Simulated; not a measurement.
# S8Mg2Sc4, a composed functional: a self-consistent calculation at fixed positions

Program: an electronic-structure code (development build), plane waves with its own PAW datasets. The cell is a known structure type with other elements put in, at an estimated volume, with no exact symmetry. It was generated, and needn't be a real material.

## Input

Lengths are in Å, energies in eV and positions fractional. Keys for the starting density, mixing and convergence are left out.

```yaml
crystal:
  lattice:
    - [0.0195864, 5.57872288, 5.42947067]
    - [5.65534879, 0.10021794, 5.34884014]
    - [5.71082519, 5.55356775, 0.04474153]
  atoms:
    - { symbol: S, position: [0.387723, 0.377827, 0.385485] }
    - { symbol: S, position: [0.395888, 0.86622, 0.872163] }
    - { symbol: S, position: [0.375046, 0.381295, 0.856054] }
    - { symbol: S, position: [0.869805, 0.397098, 0.870375] }
    - { symbol: S, position: [0.855984, 0.377976, 0.382922] }
    - { symbol: S, position: [0.86916, 0.871644, 0.873192] }
    - { symbol: S, position: [0.389548, 0.854197, 0.380379] }
    - { symbol: S, position: [0.87518, 0.864613, 0.391478] }
    - { symbol: Mg, position: [0.984643, 0.017364, 0.996592] }
    - { symbol: Mg, position: [0.262564, 0.242861, 0.247518] }
    - { symbol: Sc, position: [0.625736, 0.624745, 0.620523] }
    - { symbol: Sc, position: [0.131985, 0.625495, 0.625922] }
    - { symbol: Sc, position: [0.623409, 0.629234, 0.118185] }
    - { symbol: Sc, position: [0.615842, 0.113419, 0.636341] }
kpoints:
  mp_grid: { grid: [3, 3, 3], shift: [0.5, 0.5, 0.5] }
magnetization:
  spin_polarized: false
scf:
  occupations: { method: fermi_dirac, width: 0.0695 }
  lower_state_search: "off"
hamiltonian:
  pseudopotentials: { kind: paw }
  xc: { exchange: slater, correlation: pbe }
basis:
  ecutwfc: 420
```

## Result

- Free energy: -18890.2097 eV per cell, -1349.3007 eV per atom (its zero depends on the PAW datasets)
- Energy extrapolated to zero smearing: -18890.2097 eV per cell
- Valence electrons: 112
- k-points at the start of the run: 14
- Spin: not polarised

Electrons near each atom are the smooth valence density's integral over a sphere (radii in Å: S 1.32, Mg 1.40, Sc 1.40). The spheres may overlap, only waves up to 11 Å⁻¹ are summed, and the values aren't ionic charges.

| Atom | Electrons |
|---|---|
| S 1 | 5.25 |
| S 2 | 5.27 |
| S 3 | 5.26 |
| S 4 | 5.28 |
| S 5 | 5.21 |
| S 6 | 5.25 |
| S 7 | 5.28 |
| S 8 | 5.24 |
| Mg 9 | 8.97 |
| Mg 10 | 8.92 |
| Sc 11 | 9.37 |
| Sc 12 | 9.38 |
| Sc 13 | 9.40 |
| Sc 14 | 9.41 |

Long-wave Fourier components of the smooth valence density, as its integral over the cell times exp(-iG·r), in electrons:

| h k l | d, Å | Re | Im |
|---|---|---|---|
| 1 1 1 | 6.431 | -6.09 | -6.16 |
| 1 0 0 | 6.403 | -7.42 | 6.30 |
| 0 0 1 | 6.358 | -5.08 | 6.57 |
| 0 1 0 | 6.276 | -5.01 | 5.67 |
| 0 1 1 | 5.673 | 0.38 | -1.22 |
| 1 0 1 | 5.515 | 0.66 | 1.50 |
| 1 1 0 | 5.366 | -1.03 | 0.12 |
| 1 1 2 | 3.981 | 15.8 | -1.36 |
| 1 -1 0 | 3.928 | 15.5 | 1.40 |
| 1 0 -1 | 3.911 | 15.5 | 0.96 |
| 2 1 1 | 3.891 | 15.6 | 2.04 |
| 1 2 1 | 3.885 | 15.6 | -1.20 |
| 0 1 -1 | 3.802 | 15.5 | -1.07 |
| 1 2 2 | 3.408 | 17.9 | -16.2 |

This state isn't known to be the ground state.
